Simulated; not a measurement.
# ErPd2Ga2, PBE with spin-orbit coupling: a self-consistent calculation at fixed positions

Program: an electronic-structure code (development build), plane waves with its own PAW datasets. The cell is a known structure type with other elements put in, at an estimated volume. It was generated, and needn't be a real material.

## Input

Lengths are in Å, energies in eV and positions fractional. Keys for the starting density, mixing and convergence are left out.

```yaml
crystal:
  lattice:
    - [0.0, 4.13527929, 0.0]
    - [4.13527929, 0.0, 0.0]
    - [2.06763915, 2.06763915, -5.10609363]
  atoms:
    - { symbol: Er, position: [0.0, 0.0, 0.0], spin: 3, spin_axis: [0.3514, 0.3514, -0.86778] }
    - { symbol: Pd, position: [0.75, 0.25, 0.5], spin: -1, spin_axis: [0.3514, 0.3514, -0.86778] }
    - { symbol: Pd, position: [0.25, 0.75, 0.5], spin: 1, spin_axis: [0.3514, 0.3514, -0.86778] }
    - { symbol: Ga, position: [0.3814, 0.3814, 0.2372] }
    - { symbol: Ga, position: [0.6186, 0.6186, 0.7628] }
kpoints:
  mp_grid: { grid: [5, 5, 4], shift: [0.0, 0.0, 0.0] }
magnetization:
  noncollinear: true
  spin_orbit: true
scf:
  occupations: { method: fermi_dirac, width: 0.0186 }
hamiltonian:
  pseudopotentials: { kind: paw_fr }
  xc: pbe
basis:
  ecutwfc: 420
```

## Result

The moments were held by a constraint that the input above leaves out: spin_locking {"lock_directions": true}.

- Free energy: -33620.9492 eV per cell, -6724.1898 eV per atom (its zero depends on the PAW datasets)
- Energy extrapolated to zero smearing: -33620.9426 eV per cell
- Valence electrons: 84
- k-points at the start of the run: 60
- Spin: spinor wavefunctions
- Total spin moment of the cell: about (0.8, 0.8, -1.9) μB

Electrons near each atom are the smooth valence density's integral over a sphere (radii in Å: Er 1.40, Pd 1.40, Ga 1.40). The spheres may overlap, only waves up to 11 Å⁻¹ are summed, and the values aren't ionic charges. The spin moments are the program's own, under a smooth weight round each atom that overlaps its neighbours', so an atom can show some of a neighbour's spin and they needn't add up to the total.

| Atom | Electrons | Spin moment (x, y, z), μB |
|---|---|---|
| Er 1 | 19.89 | 0.75, 0.75, -1.86 |
| Pd 2 | 17.52 | 0.00, 0.00, 0.00 |
| Pd 3 | 17.52 | 0.00, 0.00, 0.00 |
| Ga 4 | 12.48 | 0.00, 0.00, 0.00 |
| Ga 5 | 12.48 | 0.00, 0.00, 0.00 |

Long-wave Fourier components of the smooth valence density, as its integral over the cell times exp(-iG·r), in electrons:

| h k l | d, Å | Re | Im |
|---|---|---|---|
| 0 0 1 | 5.106 | -10.4 | 0.00 |
| 0 1 0 | 3.833 | 1.52 | 0.00 |
| 1 0 0 | 3.833 | 1.52 | 0.00 |
| 0 1 1 | 3.833 | 1.52 | 0.00 |
| 1 0 1 | 3.833 | 1.52 | 0.00 |
| 1 -1 0 | 2.924 | 9.29 | 0.00 |
| 1 1 1 | 2.924 | 9.28 | 0.00 |
| 0 1 -1 | 2.628 | 23.5 | 0.00 |
| 1 0 -1 | 2.628 | 23.5 | 0.00 |
| 0 1 2 | 2.628 | 23.5 | 0.00 |
| 1 0 2 | 2.628 | 23.5 | 0.00 |
| 0 0 2 | 2.553 | 16.6 | 0.00 |
| 1 1 0 | 2.538 | 34.1 | 0.00 |
| 1 -1 1 | 2.538 | 34.1 | 0.00 |

An open f shell has many self-consistent states, and a run often ends in a higher one.
